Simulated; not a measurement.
# Sc4Au4, r2SCAN: a self-consistent calculation at fixed positions

Program: an electronic-structure code (development build), plane waves with its own PAW datasets. The cell is disordered. It was generated, and needn't be a real material.

## Input

Lengths are in Å, energies in eV and positions fractional. Keys for the starting density, mixing and convergence are left out.

```yaml
crystal:
  lattice:
    - [5.622183, 0.343346, -0.682276]
    - [-0.210496, 5.312574, 0.678044]
    - [0.038685, -0.046537, 5.134617]
  atoms:
    - { symbol: Sc, position: [0.282228, 0.992748, 0.096344] }
    - { symbol: Sc, position: [0.804125, 0.211528, 0.181424] }
    - { symbol: Sc, position: [0.413833, 0.483988, 0.852674] }
    - { symbol: Sc, position: [0.916821, 0.429283, 0.667417] }
    - { symbol: Au, position: [0.263483, 0.408453, 0.34763] }
    - { symbol: Au, position: [0.861321, 0.881715, 0.834805] }
    - { symbol: Au, position: [0.455705, 0.027453, 0.623206] }
    - { symbol: Au, position: [0.676409, 0.698306, 0.237938] }
kpoints:
  mp_grid: { grid: [3, 4, 4], shift: [0.5, 0.5, 0.5] }
magnetization:
  spin_polarized: false
scf:
  occupations: { method: fermi_dirac }
  lower_state_search: "off"
hamiltonian:
  pseudopotentials: { kind: paw }
  xc: r2scan
basis:
  ecutwfc: 500
```

## Result

- Free energy: -61217.7348 eV per cell, -7652.2169 eV per atom (its zero depends on the PAW datasets)
- Energy extrapolated to zero smearing: -61217.6324 eV per cell
- Valence electrons: 120
- k-points at the start of the run: 24
- Spin: not polarised

Electrons near each atom are the smooth valence density's integral over a sphere (radii in Å: Sc 1.40, Au 1.40). The spheres may overlap, only waves up to 11 Å⁻¹ are summed, and the values aren't ionic charges.

| Atom | Electrons |
|---|---|
| Sc 1 | 9.70 |
| Sc 2 | 9.68 |
| Sc 3 | 9.73 |
| Sc 4 | 9.68 |
| Au 5 | 18.14 |
| Au 6 | 18.16 |
| Au 7 | 18.12 |
| Au 8 | 18.12 |

Long-wave Fourier components of the smooth valence density, as its integral over the cell times exp(-iG·r), in electrons:

| h k l | d, Å | Re | Im |
|---|---|---|---|
| 1 0 0 | 5.636 | -12.6 | 5.86 |
| 0 1 0 | 5.322 | 3.21 | 1.66 |
| 0 0 1 | 5.066 | 0.59 | -2.34 |
| 1 0 -1 | 4.003 | 10.7 | 5.36 |
| 0 1 1 | 3.908 | 5.15 | 25.2 |
| 1 1 0 | 3.908 | -23.2 | 5.14 |
| 1 -1 0 | 3.833 | 14.9 | 8.04 |
| 1 0 1 | 3.569 | 3.61 | 14.0 |
| 0 1 -1 | 3.469 | 9.42 | -4.57 |
| 1 -1 -1 | 3.330 | 4.17 | 8.14 |
| 1 1 1 | 3.105 | 5.82 | -0.14 |
| 1 1 -1 | 3.083 | 29.6 | -0.39 |
| 1 -1 1 | 2.841 | 21.6 | -11.9 |
| 2 0 0 | 2.818 | -14.2 | 26.1 |

This state isn't known to be the ground state.
